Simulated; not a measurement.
# Cl4V4Hg6, r2SCAN: a self-consistent calculation at fixed positions

Program: an electronic-structure code (development build), plane waves with its own PAW datasets. The cell is a known structure type with other elements put in, then strained and with its atoms displaced. It was generated, and needn't be a real material.

## Input

Lengths are in Å, energies in eV and positions fractional. Keys for the starting density, mixing and convergence are left out.

```yaml
crystal:
  lattice:
    - [-4.560237, 4.426788, 4.370209]
    - [4.443351, -4.40834, 4.234875]
    - [4.639172, 4.487275, -4.351761]
  atoms:
    - { symbol: Cl, position: [0.044324, 0.041089, 0.050841] }
    - { symbol: Cl, position: [0.49022, 0.994974, 0.447884] }
    - { symbol: Cl, position: [0.457016, 0.505734, 0.010898] }
    - { symbol: Cl, position: [0.004757, 0.45269, 0.506532] }
    - { symbol: V, position: [0.553213, 0.554523, 0.553083] }
    - { symbol: V, position: [0.498141, 0.001545, 0.937888] }
    - { symbol: V, position: [0.930584, 0.495828, 0.001951] }
    - { symbol: V, position: [0.997106, 0.932449, 0.491406] }
    - { symbol: Hg, position: [0.253413, 0.568394, 0.318622] }
    - { symbol: Hg, position: [0.749378, 0.939854, 0.190771] }
    - { symbol: Hg, position: [0.303458, 0.254841, 0.561343] }
    - { symbol: Hg, position: [0.185611, 0.74959, 0.939827] }
    - { symbol: Hg, position: [0.561028, 0.317057, 0.25201] }
    - { symbol: Hg, position: [0.944415, 0.194356, 0.756356] }
kpoints:
  mp_grid: { grid: [3, 3, 3], shift: [0.5, 0.0, 0.5] }
magnetization:
  spin_polarized: false
scf:
  occupations: { method: gaussian, width: 0.039 }
  lower_state_search: "off"
hamiltonian:
  pseudopotentials: { kind: paw }
  xc: r2scan
basis:
  ecutwfc: 500
```

## Result

- Free energy: -98955.4479 eV per cell, -7068.2463 eV per atom (its zero depends on the PAW datasets)
- Energy extrapolated to zero smearing: -98955.4415 eV per cell
- Valence electrons: 200
- k-points at the start of the run: 14
- Spin: not polarised

Electrons near each atom are the smooth valence density's integral over a sphere (radii in Å: Cl 1.28, V 1.40, Hg 1.40). The spheres may overlap, only waves up to 11 Å⁻¹ are summed, and the values aren't ionic charges.

| Atom | Electrons |
|---|---|
| Cl 1 | 6.17 |
| Cl 2 | 6.17 |
| Cl 3 | 6.18 |
| Cl 4 | 6.17 |
| V 5 | 12.01 |
| V 6 | 11.88 |
| V 7 | 11.87 |
| V 8 | 11.91 |
| Hg 9 | 18.74 |
| Hg 10 | 18.74 |
| Hg 11 | 18.80 |
| Hg 12 | 18.75 |
| Hg 13 | 18.71 |
| Hg 14 | 18.66 |

Long-wave Fourier components of the smooth valence density, as its integral over the cell times exp(-iG·r), in electrons:

| h k l | d, Å | Re | Im |
|---|---|---|---|
| 0 0 1 | 6.417 | -0.66 | -16.4 |
| 1 0 -1 | 6.329 | -0.56 | -13.6 |
| 1 -1 0 | 6.305 | 0.76 | 15.0 |
| 1 0 0 | 6.204 | 0.47 | -15.7 |
| 0 1 -1 | 6.176 | -0.07 | 14.3 |
| 0 1 0 | 6.164 | -1.67 | -13.9 |
| 1 -1 -1 | 4.540 | -40.7 | -0.21 |
| 1 -1 1 | 4.457 | -42.2 | -3.01 |
| 1 1 -1 | 4.301 | -40.3 | 1.05 |
| 1 0 -2 | 3.713 | -16.3 | -29.8 |
| 2 -1 -1 | 3.675 | -18.8 | 27.5 |
| 0 1 -2 | 3.659 | 15.4 | 27.4 |
| 0 1 1 | 3.652 | 19.8 | 26.8 |
| 1 0 1 | 3.638 | 18.4 | 31.6 |

This state isn't known to be the ground state.
